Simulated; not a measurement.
# Rb2Pa2F12, r2SCAN: a self-consistent calculation at fixed positions

Program: an electronic-structure code (development build), plane waves with its own PAW datasets. The cell is strained, with displaced atoms. It was generated, and needn't be a real material.

## Input

Lengths are in Å, energies in eV and positions fractional. Keys for the starting density, mixing and convergence are left out.

```yaml
crystal:
  lattice:
    - [4.012222, 5.994507, 0.001203]
    - [4.021373, -6.000631, 0.006138]
    - [-0.005345, 0.002405, -5.856775]
  atoms:
    - { symbol: Rb, position: [0.248415, 0.760569, 0.540367] }
    - { symbol: Rb, position: [0.753643, 0.262215, 0.445652] }
    - { symbol: Pa, position: [0.505403, 0.003339, 0.999939] }
    - { symbol: Pa, position: [0.996902, 0.497918, 0.999025] }
    - { symbol: F, position: [0.421622, 0.569568, 0.862553] }
    - { symbol: F, position: [0.071025, 0.940455, 0.852873] }
    - { symbol: F, position: [0.579278, 0.436774, 0.145732] }
    - { symbol: F, position: [0.93095, 0.073726, 0.146622] }
    - { symbol: F, position: [0.692529, 0.935377, 0.753117] }
    - { symbol: F, position: [0.808582, 0.577787, 0.746396] }
    - { symbol: F, position: [0.926331, 0.681826, 0.244605] }
    - { symbol: F, position: [0.580828, 0.81535, 0.254118] }
    - { symbol: F, position: [0.323036, 0.076045, 0.251623] }
    - { symbol: F, position: [0.187796, 0.422362, 0.245019] }
    - { symbol: F, position: [0.079262, 0.316732, 0.748104] }
    - { symbol: F, position: [0.426516, 0.184588, 0.765727] }
kpoints:
  mp_grid: { grid: [3, 3, 3], shift: [0.0, 0.0, 0.5] }
magnetization:
  spin_polarized: false
scf:
  occupations: { method: fermi_dirac }
  lower_state_search: "off"
hamiltonian:
  pseudopotentials: { kind: paw }
  xc: r2scan
basis:
  ecutwfc: 500
```

## Result

- Free energy: -43597.5828 eV per cell, -2724.8489 eV per atom (its zero depends on the PAW datasets)
- Energy extrapolated to zero smearing: -43597.5453 eV per cell
- Valence electrons: 128
- k-points at the start of the run: 14
- Spin: not polarised

Electrons near each atom are the smooth valence density's integral over a sphere (radii in Å: Rb 1.40, Pa 1.40, F 0.96). The spheres may overlap, only waves up to 11 Å⁻¹ are summed, and the values aren't ionic charges.

| Atom | Electrons |
|---|---|
| Rb 1 | 7.50 |
| Rb 2 | 7.51 |
| Pa 3 | 9.60 |
| Pa 4 | 9.55 |
| F 5 | 6.57 |
| F 6 | 6.57 |
| F 7 | 6.58 |
| F 8 | 6.57 |
| F 9 | 6.66 |
| F 10 | 6.65 |
| F 11 | 6.68 |
| F 12 | 6.65 |
| F 13 | 6.67 |
| F 14 | 6.65 |
| F 15 | 6.65 |
| F 16 | 6.68 |

Long-wave Fourier components of the smooth valence density, as the integral over the cell of the density times exp(-iG·r), in electrons:

| h k l | d, Å | Re | Im |
|---|---|---|---|
| 0 1 0 | 6.680 | -0.01 | -1.08 |
| 1 0 0 | 6.670 | 0.24 | 0.88 |
| 1 -1 0 | 5.998 | -11.5 | -0.36 |
| 0 0 1 | 5.857 | 22.3 | -0.78 |
| 0 1 -1 | 4.408 | -0.12 | -1.93 |
| 1 0 -1 | 4.403 | -1.60 | -0.38 |
| 0 1 1 | 4.399 | -0.13 | -0.13 |
| 1 0 1 | 4.399 | 0.45 | 0.48 |
| 1 -1 1 | 4.192 | 6.48 | 1.49 |
| 1 -1 -1 | 4.189 | 6.91 | -0.10 |
| 1 1 0 | 4.017 | -15.6 | -0.64 |
| 1 -2 0 | 3.582 | -0.60 | 0.14 |
| 2 -1 0 | 3.577 | 1.24 | 0.60 |
| 0 2 0 | 3.340 | 15.6 | -0.33 |

This state isn't known to be the ground state.
